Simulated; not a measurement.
# Cs2YAu6Na, r2SCAN: a self-consistent calculation at fixed positions

Program: an electronic-structure code (development build), plane waves with its own PAW datasets. The cell is a known structure type with other elements put in, at an estimated volume. It was generated, and needn't be a real material.

## Input

Lengths are in Å, energies in eV and positions fractional. Keys for the starting density, mixing and convergence are left out.

```yaml
crystal:
  lattice:
    - [0.0, 5.034365, 5.034365]
    - [5.034365, 0.0, 5.034365]
    - [5.034365, 5.034365, 0.0]
  atoms:
    - { symbol: Cs, position: [0.25, 0.25, 0.25] }
    - { symbol: Cs, position: [0.75, 0.75, 0.75] }
    - { symbol: "Y", position: [0.0, 0.0, 0.0] }
    - { symbol: Au, position: [0.7561, 0.2439, 0.2439] }
    - { symbol: Au, position: [0.2439, 0.7561, 0.2439] }
    - { symbol: Au, position: [0.2439, 0.7561, 0.7561] }
    - { symbol: Au, position: [0.7561, 0.2439, 0.7561] }
    - { symbol: Au, position: [0.2439, 0.2439, 0.7561] }
    - { symbol: Au, position: [0.7561, 0.7561, 0.2439] }
    - { symbol: Na, position: [0.5, 0.5, 0.5] }
kpoints:
  mp_grid: { grid: [3, 3, 3], shift: [0.0, 0.0, 0.0] }
magnetization:
  spin_polarized: false
scf:
  occupations: { method: fermi_dirac }
  lower_state_search: "off"
hamiltonian:
  pseudopotentials: { kind: paw }
  xc: r2scan
basis:
  ecutwfc: 500
```

## Result

- Free energy: -95699.2620 eV per cell, -9569.9262 eV per atom (its zero depends on the PAW datasets)
- Energy extrapolated to zero smearing: -95699.2605 eV per cell
- Valence electrons: 152
- k-points at the start of the run: 4
- Spin: not polarised

Electrons near each atom are the smooth valence density's integral over a sphere (radii in Å: Cs 1.40, Y 1.40, Au 1.40, Na 1.40). The spheres may overlap, only waves up to 11 Å⁻¹ are summed, and the values aren't ionic charges.

| Atom | Electrons |
|---|---|
| Cs 1 | 6.71 |
| Cs 2 | 6.71 |
| Y 3 | 9.82 |
| Au 4 | 17.97 |
| Au 5 | 17.97 |
| Au 6 | 17.97 |
| Au 7 | 17.97 |
| Au 8 | 17.97 |
| Au 9 | 17.97 |
| Na 10 | 8.83 |

Long-wave Fourier components of the smooth valence density, as its integral over the cell times exp(-iG·r), in electrons:

| h k l | d, Å | Re | Im |
|---|---|---|---|
| 0 0 1 | 5.813 | 4.50 | 0.00 |
| 0 1 0 | 5.813 | 4.50 | 0.00 |
| 1 0 0 | 5.813 | 4.50 | 0.00 |
| 1 1 1 | 5.813 | 4.50 | 0.00 |
| 0 1 1 | 5.034 | 36.0 | 0.00 |
| 1 0 1 | 5.034 | 36.0 | 0.00 |
| 1 1 0 | 5.034 | 36.0 | 0.00 |
| 0 1 -1 | 3.560 | -5.37 | 0.00 |
| 1 0 -1 | 3.560 | -5.37 | 0.00 |
| 1 1 2 | 3.560 | -5.37 | 0.00 |
| 1 2 1 | 3.560 | -5.37 | 0.00 |
| 1 -1 0 | 3.560 | -5.37 | 0.00 |
| 2 1 1 | 3.560 | -5.37 | 0.00 |
| 0 1 2 | 3.036 | -2.24 | 0.00 |

This state isn't known to be the ground state.
